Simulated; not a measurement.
# Re2Si4, a composed functional +U: a self-consistent calculation at fixed positions

Program: an electronic-structure code (development build), plane waves with its own PAW datasets. The cell is a known structure type with other elements put in, then strained and with its atoms displaced. It was generated, and needn't be a real material.

## Input

Lengths are in Å, energies in eV and positions fractional. Keys for the starting density, mixing and convergence are left out.

```yaml
crystal:
  lattice:
    - [1.720723, 2.9838, -0.000528]
    - [-1.725264, 2.986422, -0.002615]
    - [0.005382, -0.004679, 8.878075]
  atoms:
    - { symbol: Re, position: [0.300103, 0.312302, 0.266539] }
    - { symbol: Re, position: [0.613437, 0.665863, 0.756409] }
    - { symbol: Si, position: [0.274238, 0.362901, 0.539746] }
    - { symbol: Si, position: [0.629244, 0.662191, 0.058531] }
    - { symbol: Si, position: [0.39685, 0.36587, 0.947267] }
    - { symbol: Si, position: [0.594582, 0.610033, 0.497836] }
kpoints:
  mp_grid: { grid: [6, 6, 2], shift: [0.0, 0.0, 0.5] }
magnetization:
  spin_polarized: false
scf:
  occupations: { method: methfessel_paxton, width: 0.0287 }
  lower_state_search: "off"
hamiltonian:
  pseudopotentials: { kind: paw }
  xc: { exchange: pbe, correlation: none }
  hubbard:
    projectors: all-electron-ortho-atomic
    sites: [{ species: Re, l: d, u_eff: 3.37 }]
basis:
  ecutwfc: 420
```

## Result

- Free energy: -23950.1605 eV per cell, -3991.6934 eV per atom (its zero depends on the PAW datasets)
- Energy extrapolated to zero smearing: -23950.1605 eV per cell
- Valence electrons: 46
- k-points at the start of the run: 36
- Spin: not polarised

Electrons near each atom are the smooth valence density's integral over a sphere (radii in Å: Re 1.40, Si 1.40). The spheres may overlap, only waves up to 11 Å⁻¹ are summed, and the values aren't ionic charges.

| Atom | Electrons |
|---|---|
| Re 1 | 13.48 |
| Re 2 | 13.79 |
| Si 3 | 4.71 |
| Si 4 | 4.13 |
| Si 5 | 4.31 |
| Si 6 | 4.77 |

Eigenvalues of the Hubbard occupation matrices (for one spin):

- Re 1 5d: 0.56 0.59 0.62 0.64 0.73
- Re 2 5d: 0.60 0.61 0.62 0.65 0.75

Long-wave Fourier components of the smooth valence density, as the integral over the cell of the density times exp(-iG·r), in electrons:

| h k l | d, Å | Re | Im |
|---|---|---|---|
| 0 0 1 | 8.878 | -1.20 | 0.76 |
| 0 0 2 | 4.439 | -14.5 | 2.08 |
| 0 1 0 | 2.986 | -10.3 | -0.49 |
| 1 1 0 | 2.985 | -8.13 | -2.96 |
| 1 0 0 | 2.982 | -11.6 | -2.75 |
| 0 0 3 | 2.959 | 0.69 | 0.30 |
| 0 1 -1 | 2.832 | 13.5 | 2.39 |
| 1 1 -1 | 2.830 | -11.0 | -5.06 |
| 0 1 1 | 2.829 | -12.6 | 0.00 |
| 1 1 1 | 2.829 | 12.6 | 3.82 |
| 1 0 1 | 2.828 | -12.1 | -2.09 |
| 1 0 -1 | 2.827 | 11.3 | 5.04 |
| 0 1 -2 | 2.480 | 3.00 | 0.87 |
| 1 1 -2 | 2.478 | 6.73 | 2.95 |

This state isn't known to be the ground state.
